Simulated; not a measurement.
# Th4Sb4, a composed functional: a self-consistent calculation at fixed positions

Program: an electronic-structure code (development build), plane waves with its own PAW datasets. The cell is disordered. It was generated, and needn't be a real material.

## Input

Lengths are in Å, energies in eV and positions fractional. Keys for the starting density, mixing and convergence are left out.

```yaml
crystal:
  lattice:
    - [7.371627, -0.107945, -0.280938]
    - [0.344266, 6.167229, -0.26306]
    - [-0.117081, 0.685543, 6.001032]
  atoms:
    - { symbol: Th, position: [0.962656, 0.500829, 0.416091] }
    - { symbol: Th, position: [0.037735, 0.085536, 0.925886] }
    - { symbol: Th, position: [0.566983, 0.283561, 0.156135] }
    - { symbol: Th, position: [0.332187, 0.914958, 0.50212] }
    - { symbol: Sb, position: [0.725604, 0.741462, 0.992781] }
    - { symbol: Sb, position: [0.897651, 0.001103, 0.420007] }
    - { symbol: Sb, position: [0.652248, 0.228167, 0.666092] }
    - { symbol: Sb, position: [0.299962, 0.458503, 0.763158] }
kpoints:
  mp_grid: { grid: [3, 3, 3], shift: [0.0, 0.0, 0.5] }
magnetization:
  spin_polarized: false
scf:
  occupations: { method: fermi_dirac, width: 0.0175 }
  lower_state_search: "off"
hamiltonian:
  pseudopotentials: { kind: paw }
  xc: { exchange: { rpw86: 0.32, b88: 0.68 }, correlation: lda }
basis:
  ecutwfc: 420
```

## Result

- Free energy: -79913.4094 eV per cell, -9989.1762 eV per atom (its zero depends on the PAW datasets)
- Energy extrapolated to zero smearing: -79913.4057 eV per cell
- Valence electrons: 108
- k-points at the start of the run: 14
- Spin: not polarised

Electrons near each atom are the smooth valence density's integral over a sphere (radii in Å: Th 1.40, Sb 1.40). The spheres may overlap, only waves up to 11 Å⁻¹ are summed, and the values aren't ionic charges.

| Atom | Electrons |
|---|---|
| Th 1 | 8.58 |
| Th 2 | 8.56 |
| Th 3 | 8.62 |
| Th 4 | 8.53 |
| Sb 5 | 13.20 |
| Sb 6 | 13.43 |
| Sb 7 | 13.39 |
| Sb 8 | 13.32 |

Long-wave Fourier components of the smooth valence density, as its integral over the cell times exp(-iG·r), in electrons:

| h k l | d, Å | Re | Im |
|---|---|---|---|
| 1 0 0 | 7.357 | 2.06 | 15.2 |
| 0 1 0 | 6.160 | 6.06 | -12.1 |
| 0 0 1 | 6.015 | -7.39 | 10.8 |
| 1 1 0 | 4.836 | 9.91 | 16.4 |
| 1 0 -1 | 4.805 | -17.2 | 14.0 |
| 1 -1 0 | 4.618 | 9.33 | 2.56 |
| 1 0 1 | 4.521 | 2.84 | -4.55 |
| 0 1 1 | 4.469 | 0.20 | -1.22 |
| 0 1 -1 | 4.156 | -16.0 | 15.1 |
| 1 -1 -1 | 3.840 | 30.3 | 0.92 |
| 1 1 1 | 3.799 | -20.3 | -0.19 |
| 1 1 -1 | 3.740 | -2.97 | -9.23 |
| 2 0 0 | 3.678 | -8.61 | 3.67 |
| 1 -1 1 | 3.508 | 13.2 | 0.64 |

This state isn't known to be the ground state.
